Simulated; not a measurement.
# Rh2Si2Pr, r2SCAN: a self-consistent calculation at fixed positions

Program: an electronic-structure code (development build), plane waves with its own PAW datasets. The cell is a known structure type with other elements put in, at an estimated volume. It was generated, and needn't be a real material.

## Input

Lengths are in Å, energies in eV and positions fractional. Keys for the starting density, mixing and convergence are left out.

```yaml
crystal:
  lattice:
    - [0.0, 4.112519, 0.0]
    - [4.112519, 0.0, 0.0]
    - [2.056259, 2.056259, -5.06744608]
  atoms:
    - { symbol: Rh, position: [0.75, 0.25, 0.5] }
    - { symbol: Rh, position: [0.25, 0.75, 0.5] }
    - { symbol: Si, position: [0.3725, 0.3725, 0.255] }
    - { symbol: Si, position: [0.6275, 0.6275, 0.745] }
    - { symbol: Pr, position: [0.0, 0.0, 0.0] }
kpoints:
  mp_grid: { grid: [5, 5, 4], shift: [0.5, 0.5, 0.0] }
magnetization:
  spin_polarized: false
scf:
  occupations: { method: fermi_dirac, width: 0.0248 }
  lower_state_search: standard
hamiltonian:
  pseudopotentials: { kind: paw }
  xc: r2scan
basis:
  ecutwfc: 500
```

## Result

- Free energy: -21061.6927 eV per cell, -4212.3385 eV per atom (its zero depends on the PAW datasets)
- Energy extrapolated to zero smearing: -21061.6800 eV per cell
- Valence electrons: 55
- k-points at the start of the run: 33
- Spin: not polarised

Electrons near each atom are the smooth valence density's integral over a sphere (radii in Å: Rh 1.40, Si 1.40, Pr 1.40). The spheres may overlap, only waves up to 11 Å⁻¹ are summed, and the values aren't ionic charges.

| Atom | Electrons |
|---|---|
| Rh 1 | 16.57 |
| Rh 2 | 16.57 |
| Si 3 | 3.81 |
| Si 4 | 3.81 |
| Pr 5 | 10.39 |

Long-wave Fourier components of the smooth valence density, as its integral over the cell times exp(-iG·r), in electrons:

| h k l | d, Å | Re | Im |
|---|---|---|---|
| 0 0 1 | 5.067 | -19.5 | 0.00 |
| 0 1 0 | 3.811 | 4.87 | 0.00 |
| 0 1 1 | 3.811 | 4.87 | 0.00 |
| 1 0 0 | 3.811 | 4.87 | 0.00 |
| 1 0 1 | 3.811 | 4.87 | 0.00 |
| 1 1 1 | 2.908 | -13.7 | 0.00 |
| 1 -1 0 | 2.908 | -13.7 | 0.00 |
| 0 1 2 | 2.611 | 5.40 | 0.00 |
| 0 1 -1 | 2.611 | 5.40 | 0.00 |
| 1 0 2 | 2.611 | 5.40 | 0.00 |
| 1 0 -1 | 2.611 | 5.40 | 0.00 |
| 0 0 2 | 2.534 | 21.0 | 0.00 |
| 1 1 2 | 2.522 | 22.2 | 0.00 |
| 1 1 0 | 2.522 | 22.2 | 0.00 |

This state isn't known to be the ground state.
